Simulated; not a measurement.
# Si2Os2Ho, r2SCAN: a self-consistent calculation at fixed positions

Program: an electronic-structure code (development build), plane waves with its own PAW datasets. The cell is strained, with displaced atoms. It was generated, and needn't be a real material.

## Input

Lengths are in Å, energies in eV and positions fractional. Keys for the starting density, mixing and convergence are left out.

```yaml
crystal:
  lattice:
    - [0.019441, 4.241096, 0.075573]
    - [4.102375, 0.019441, 0.075443]
    - [1.972501, 2.04171, -4.725184]
  atoms:
    - { symbol: Si, position: [0.494665, 0.442988, 0.216651] }
    - { symbol: Si, position: [0.636164, 0.624592, 0.772375] }
    - { symbol: Os, position: [0.764509, 0.212323, 0.458683] }
    - { symbol: Os, position: [0.283356, 0.736219, 0.486037] }
    - { symbol: Ho, position: [0.969372, 0.107371, 0.902483] }
kpoints:
  mp_grid: { grid: [5, 5, 4], shift: [0.0, 0.5, 0.0] }
magnetization:
  spin_polarized: true
scf:
  occupations: { method: fermi_dirac, width: 0.0372 }
hamiltonian:
  pseudopotentials: { kind: paw }
  xc: r2scan
basis:
  ecutwfc: 500
```

## Result

- Free energy: -35404.9778 eV per cell, -7080.9956 eV per atom (its zero depends on the PAW datasets)
- Energy extrapolated to zero smearing: -35404.9706 eV per cell
- Valence electrons: 61
- k-points at the start of the run: 51
- Spin: collinear
- Total spin moment of the cell: about 4.0 μB

Electrons near each atom are the smooth valence density's integral over a sphere (radii in Å: Si 1.40, Os 1.40, Ho 1.40). The spheres may overlap, only waves up to 11 Å⁻¹ are summed, and the values aren't ionic charges. The spin moments are the program's own, from other spheres that don't overlap.

| Atom | Electrons | Spin moment, μB |
|---|---|---|
| Si 1 | 4.84 | 0.00 |
| Si 2 | 4.11 | 0.00 |
| Os 3 | 15.27 | 0.02 |
| Os 4 | 15.15 | 0.01 |
| Ho 5 | 19.04 | 3.94 |

Long-wave Fourier components of the smooth valence density, as its integral over the cell times exp(-iG·r), in electrons:

| h k l | d, Å | Re | Im |
|---|---|---|---|
| 0 0 1 | 4.796 | -10.1 | 5.49 |
| 1 0 0 | 3.930 | 10.9 | 4.67 |
| 1 0 1 | 3.826 | 12.0 | 12.1 |
| 0 1 0 | 3.821 | 10.6 | -8.83 |
| 0 1 1 | 3.721 | 9.60 | -1.71 |
| 1 1 1 | 2.959 | -2.49 | -2.77 |
| 1 -1 0 | 2.935 | -6.48 | 15.2 |
| 1 0 -1 | 2.598 | 10.9 | -4.94 |
| 1 1 0 | 2.579 | 26.3 | -5.69 |
| 0 1 -1 | 2.567 | 3.94 | -11.5 |
| 1 0 2 | 2.510 | -0.93 | 10.5 |
| 1 -1 1 | 2.505 | 15.5 | 9.50 |
| 1 -1 -1 | 2.502 | 24.5 | -3.95 |
| 0 1 2 | 2.478 | 13.5 | 7.63 |

This state isn't known to be the ground state. An open f shell has many self-consistent states, and a run often ends in a higher one.
